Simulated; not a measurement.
# Cr4Si4Nd2, r2SCAN: a self-consistent calculation at fixed positions

Program: an electronic-structure code (development build), plane waves with its own PAW datasets. The cell is a known structure type with other elements put in, at an estimated volume. It was generated, and needn't be a real material.

## Input

Lengths are in Å, energies in eV and positions fractional. Keys for the starting density, mixing and convergence are left out.

```yaml
crystal:
  lattice:
    - [4.01970467, 4.01970467, 0.0]
    - [6.02955751, 2.00985284, -5.02339035]
    - [2.00985284, 6.02955751, -5.02339035]
  atoms:
    - { symbol: Cr, position: [0.25, 0.0, 0.5], spin: 3.0 }
    - { symbol: Cr, position: [0.75, 0.5, 0.0], spin: -3.0 }
    - { symbol: Cr, position: [0.25, 0.5, 0.0], spin: 3.0 }
    - { symbol: Cr, position: [0.75, 0.0, 0.5], spin: -3.0 }
    - { symbol: Si, position: [0.246, 0.127, 0.127] }
    - { symbol: Si, position: [0.746, 0.627, 0.627] }
    - { symbol: Si, position: [0.254, 0.373, 0.373] }
    - { symbol: Si, position: [0.754, 0.873, 0.873] }
    - { symbol: Nd, position: [0.0, 0.0, 0.0], spin: 3.0 }
    - { symbol: Nd, position: [0.5, 0.5, 0.5], spin: -3.0 }
kpoints:
  mp_grid: { grid: [5, 4, 4], shift: [0.5, 0.5, 0.5] }
magnetization:
  spin_polarized: true
scf:
  occupations: { method: gaussian, width: 0.0488 }
hamiltonian:
  pseudopotentials: { kind: paw }
  xc: r2scan
basis:
  ecutwfc: 500
```

## Result

- Free energy: -30781.9083 eV per cell, -3078.1908 eV per atom (its zero depends on the PAW datasets)
- Energy extrapolated to zero smearing: -30781.9049 eV per cell
- Valence electrons: 100
- k-points at the start of the run: 40 (the crystal's symmetry wasn't imposed)
- Spin: collinear
- Total spin moment of the cell: about 0.0 μB

Electrons near each atom are the smooth valence density's integral over a sphere (radii in Å: Cr 1.40, Si 1.40, Nd 1.40). The spheres may overlap, only waves up to 11 Å⁻¹ are summed, and the values aren't ionic charges. The spin moments are the program's own, from other spheres that don't overlap.

| Atom | Electrons | Spin moment, μB |
|---|---|---|
| Cr 1 | 13.72 | -2.47 |
| Cr 2 | 13.72 | -2.47 |
| Cr 3 | 13.72 | 2.47 |
| Cr 4 | 13.72 | 2.47 |
| Si 5 | 3.88 | 0.00 |
| Si 6 | 3.88 | 0.00 |
| Si 7 | 3.88 | 0.00 |
| Si 8 | 3.88 | 0.00 |
| Nd 9 | 11.57 | 3.06 |
| Nd 10 | 11.57 | -3.06 |

Long-wave Fourier components of the smooth valence density, as its integral over the cell times exp(-iG·r), in electrons:

| h k l | d, Å | Re | Im |
|---|---|---|---|
| 0 1 1 | 5.023 | -27.6 | 0.00 |
| 1 0 0 | 3.764 | 0.00 | -0.02 |
| 1 2 1 | 3.732 | 11.5 | 0.00 |
| 1 1 2 | 3.732 | 11.5 | 0.00 |
| 1 1 0 | 3.732 | 11.5 | 0.00 |
| 1 0 1 | 3.732 | 11.5 | 0.00 |
| 0 1 2 | 2.885 | 0.00 | 0.02 |
| 0 2 1 | 2.885 | 0.00 | 0.02 |
| 0 1 -1 | 2.842 | -20.4 | 0.00 |
| 2 2 2 | 2.842 | -20.4 | 0.00 |
| 1 2 3 | 2.573 | 12.4 | 0.00 |
| 1 3 2 | 2.573 | 12.4 | 0.00 |
| 1 0 -1 | 2.573 | 12.4 | 0.00 |
| 1 -1 0 | 2.573 | 12.4 | 0.00 |

This state isn't known to be the ground state. An open f shell has many self-consistent states, and a run often ends in a higher one.
